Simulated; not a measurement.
# AgKS2, HSE06: a self-consistent calculation at fixed positions

Program: an electronic-structure code (development build), plane waves with its own PAW datasets. The cell is a known structure type with other elements put in, then strained and with its atoms displaced. It was generated, and needn't be a real material.

## Input

Lengths are in Å, energies in eV and positions fractional. Keys for the starting density, mixing and convergence are left out.

```yaml
crystal:
  lattice:
    - [1.961568, 3.484891, -0.119441]
    - [-1.875135, 3.434989, -0.011957]
    - [-0.220501, -2.441924, 6.999855]
  atoms:
    - { symbol: Ag, position: [0.015614, 0.951269, 0.990764] }
    - { symbol: K, position: [0.522011, 0.464001, 0.512804] }
    - { symbol: S, position: [0.739501, 0.778724, 0.211929] }
    - { symbol: S, position: [0.223498, 0.300354, 0.784772] }
kpoints:
  mp_grid: { grid: [3, 3, 2], shift: [0, 0, 0] }
magnetization:
  spin_polarized: false
scf:
  occupations: { method: cold, width: 0.1085 }
hamiltonian:
  pseudopotentials: { kind: paw }
  xc: hse06
basis:
  ecutwfc: 420
```

## Result

The hybrid ran on the mesh above. Its free energy and density were then corrected to a 5×6×3 mesh, by adding the change that a PBE run showed between the two meshes.

- Free energy: -10937.3722 eV per cell, -2734.3431 eV per atom (its zero depends on the PAW datasets)
- Valence electrons: 40
- k-points at the start of the run: 10
- Spin: not polarised

Electrons near each atom are the smooth valence density's integral over a sphere (radii in Å: Ag 1.40, K 1.40, S 1.32). The spheres may overlap, only waves up to 11 Å⁻¹ are summed, and the values aren't ionic charges.

| Atom | Electrons |
|---|---|
| Ag 1 | 17.93 |
| K 2 | 7.94 |
| S 3 | 5.12 |
| S 4 | 5.21 |

Long-wave Fourier components of the smooth valence density, as its integral over the cell times exp(-iG·r), in electrons:

| h k l | d, Å | Re | Im |
|---|---|---|---|
| 0 0 1 | 6.944 | 12.0 | 1.66 |
| 0 0 2 | 3.472 | 13.5 | 0.58 |
| 1 1 -1 | 3.431 | 6.66 | 1.27 |
| 1 0 0 | 3.307 | 8.24 | -0.53 |
| 0 1 0 | 3.292 | 6.99 | 2.84 |
| 1 0 -1 | 3.285 | 12.9 | -3.02 |
| 1 1 0 | 3.245 | 12.4 | 4.02 |
| 0 1 -1 | 3.135 | 12.3 | 6.20 |
| 1 1 -2 | 2.931 | 21.5 | 1.67 |
| 0 1 1 | 2.837 | 20.4 | 3.96 |
| 1 0 1 | 2.756 | 20.7 | -0.92 |
| 1 0 -2 | 2.718 | 4.81 | -2.77 |
| 1 1 1 | 2.613 | 5.59 | 3.07 |
| 0 1 -2 | 2.559 | 5.59 | 0.89 |

This state isn't known to be the ground state.
